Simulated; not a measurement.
# TmGa2Cr3, PBE +U with spin-orbit coupling: a self-consistent calculation at fixed positions

Program: an electronic-structure code (development build), plane waves with its own PAW datasets. The cell is a known structure type with other elements put in, at an estimated volume. It was generated, and needn't be a real material.

## Input

Lengths are in Å, energies in eV and positions fractional. Keys for the starting density, mixing and convergence are left out.

```yaml
crystal:
  lattice:
    - [2.78368391, 4.82147875, 0.0]
    - [-2.78368391, 4.82147875, 0.0]
    - [0.0, 0.0, 3.36763895]
  atoms:
    - { symbol: Tm, position: [0.0, 0.0, 0.0], spin: 2, spin_axis: [0.5, 0.86603, 0.0] }
    - { symbol: Ga, position: [0.3333, 0.3334, 0.0] }
    - { symbol: Ga, position: [0.6666, 0.6667, 0.0] }
    - { symbol: Cr, position: [0.5, 0.5, 0.5], spin: 3, spin_axis: [0.5, 0.86603, 0.0] }
    - { symbol: Cr, position: [0.5, 0.0, 0.5], spin: 3, spin_axis: [0.5, 0.86603, 0.0] }
    - { symbol: Cr, position: [0.0, 0.5, 0.5], spin: 3, spin_axis: [0.5, 0.86603, 0.0] }
kpoints:
  mp_grid: { grid: [4, 4, 5], shift: [0.0, 0.0, 0.5] }
magnetization:
  noncollinear: true
  spin_orbit: true
scf:
  occupations: { method: gaussian, width: 0.0557 }
hamiltonian:
  pseudopotentials: { kind: paw_fr }
  xc: pbe
  hubbard:
    projectors: all-electron-ortho-atomic
    sites:
      - { species: Cr, l: d, u_eff: 5.42 }
      - { species: Tm, l: f, u_eff: 2.36 }
basis:
  ecutwfc: 420
```

## Result

- Free energy: -30613.9052 eV per cell, -5102.3175 eV per atom (its zero depends on the PAW datasets)
- Energy extrapolated to zero smearing: -30613.8991 eV per cell
- Valence electrons: 91
- k-points at the start of the run: 50
- Spin: spinor wavefunctions
- Total spin moment of the cell: about (-0.2, 0.1, 0.0) μB

Electrons near each atom are the smooth valence density's integral over a sphere (radii in Å: Tm 1.40, Ga 1.40, Cr 1.40). The spheres may overlap, only waves up to 11 Å⁻¹ are summed, and the values aren't ionic charges. The spin moments are the program's own, under a smooth weight round each atom that overlaps its neighbours', so an atom can show some of a neighbour's spin and they needn't add up to the total.

| Atom | Electrons | Spin moment (x, y, z), μB |
|---|---|---|
| Tm 1 | 20.87 | -0.26, 0.13, 0.00 |
| Ga 2 | 12.94 | 0.00, 0.00, 0.00 |
| Ga 3 | 12.94 | 0.00, 0.00, 0.00 |
| Cr 4 | 13.75 | 0.40, 3.45, 0.00 |
| Cr 5 | 13.75 | 2.81, -2.04, 0.00 |
| Cr 6 | 13.75 | -3.15, -1.47, 0.00 |

Eigenvalues of the Hubbard occupation matrices (spin and orbital together):

- Tm 1 4f: 0.00 0.54 0.99 0.99 1.00 1.00 1.00 1.00 1.00 1.00 1.00 1.00 1.00 1.00
- Cr 4 3d: 0.04 0.05 0.08 0.12 0.12 0.86 0.92 0.94 0.95 0.95
- Cr 5 3d: 0.04 0.04 0.08 0.12 0.13 0.86 0.92 0.94 0.95 0.95
- Cr 6 3d: 0.04 0.05 0.08 0.12 0.12 0.86 0.92 0.94 0.94 0.95

Long-wave Fourier components of the smooth valence density, as its integral over the cell times exp(-iG·r), in electrons:

| h k l | d, Å | Re | Im |
|---|---|---|---|
| 0 1 0 | 4.822 | -3.61 | 0.00 |
| 1 0 0 | 4.822 | -3.61 | 0.00 |
| 1 1 0 | 4.822 | -3.61 | 0.00 |
| 0 0 1 | 3.368 | 5.77 | 0.00 |
| 1 -1 0 | 2.784 | 23.5 | 0.01 |
| 1 2 0 | 2.784 | 23.5 | -0.01 |
| 2 1 0 | 2.784 | 23.5 | 0.01 |
| 0 1 1 | 2.761 | 15.2 | 0.00 |
| 0 1 -1 | 2.761 | 15.2 | 0.00 |
| 1 0 1 | 2.761 | 15.2 | 0.00 |
| 1 0 -1 | 2.761 | 15.2 | 0.00 |
| 1 1 1 | 2.761 | 15.2 | 0.00 |
| 1 1 -1 | 2.761 | 15.2 | 0.00 |
| 0 2 0 | 2.411 | 29.7 | 0.01 |

This state isn't known to be the ground state. An open f shell has many self-consistent states, and a run often ends in a higher one.
